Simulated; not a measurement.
# O3CoNd, a composed functional: a self-consistent calculation at fixed positions

Program: an electronic-structure code (development build), plane waves with its own PAW datasets. The cell matches entry 4124854 of the Crystallography Open Database, at 1.027 times its volume per atom.

## Input

Lengths are in Å, energies in eV and positions fractional. Keys for the starting density, mixing and convergence are left out.

```yaml
crystal:
  lattice:
    - [3.803805, 0.0, 0.0]
    - [0.0, 3.803805, 0.0]
    - [0.0, 0.0, 3.803805]
  atoms:
    - { symbol: O, position: [0.5, 0.5, 0.0] }
    - { symbol: O, position: [0.0, 0.5, 0.5] }
    - { symbol: O, position: [0.5, 0.0, 0.5] }
    - { symbol: Co, position: [0.5, 0.5, 0.5], spin: 3.0 }
    - { symbol: Nd, position: [0.0, 0.0, 0.0], spin: 3.0 }
kpoints:
  mp_grid: { grid: [5, 5, 5], shift: [0, 0, 0] }
magnetization:
  spin_polarized: true
scf:
  occupations: { method: fermi_dirac }
hamiltonian:
  pseudopotentials: { kind: paw }
  xc:
    exchange: hjs_pbesol
    correlation: pbesol
    exx: { coeff: 0.182, omega: 0.151 }
basis:
  ecutwfc: 420
```

## Result

- Free energy: -14044.9013 eV per cell, -2808.9803 eV per atom (its zero depends on the PAW datasets)
- Energy extrapolated to zero smearing: -14044.9013 eV per cell
- Valence electrons: 49
- k-points at the start of the run: 10
- Spin: collinear
- Total spin moment of the cell: about 3.0 μB

Electrons near each atom are the smooth valence density's integral over a sphere (radii in Å: O 0.95, Co 1.39, Nd 1.40). The spheres may overlap, only waves up to 11 Å⁻¹ are summed, and the values aren't ionic charges. The spin moments are the program's own, from other spheres that don't overlap.

| Atom | Electrons | Spin moment, μB |
|---|---|---|
| O 1 | 5.71 | -0.02 |
| O 2 | 5.71 | -0.02 |
| O 3 | 5.71 | -0.02 |
| Co 4 | 17.93 | 0.00 |
| Nd 5 | 11.31 | 2.97 |

Long-wave Fourier components of the smooth valence density, as the integral over the cell of the density times exp(-iG·r), in electrons:

| h k l | d, Å | Re | Im |
|---|---|---|---|
| 0 0 1 | 3.804 | -10.5 | 0.00 |
| 0 1 0 | 3.804 | -10.5 | 0.00 |
| 1 0 0 | 3.804 | -10.5 | 0.00 |
| 0 1 1 | 2.690 | 13.1 | 0.00 |
| 0 1 -1 | 2.690 | 13.1 | 0.00 |
| 1 0 1 | 2.690 | 13.1 | 0.00 |
| 1 0 -1 | 2.690 | 13.1 | 0.00 |
| 1 1 0 | 2.690 | 13.1 | 0.00 |
| 1 -1 0 | 2.690 | 13.1 | 0.00 |
| 1 1 1 | 2.196 | 3.87 | 0.00 |
| 1 1 -1 | 2.196 | 3.87 | 0.00 |
| 1 -1 1 | 2.196 | 3.87 | 0.00 |
| 1 -1 -1 | 2.196 | 3.88 | 0.00 |
| 0 0 2 | 1.902 | 20.2 | 0.00 |

This state isn't known to be the ground state. A hybrid can settle in a wrong state on a partly filled d or f shell, so these values are doubtful.
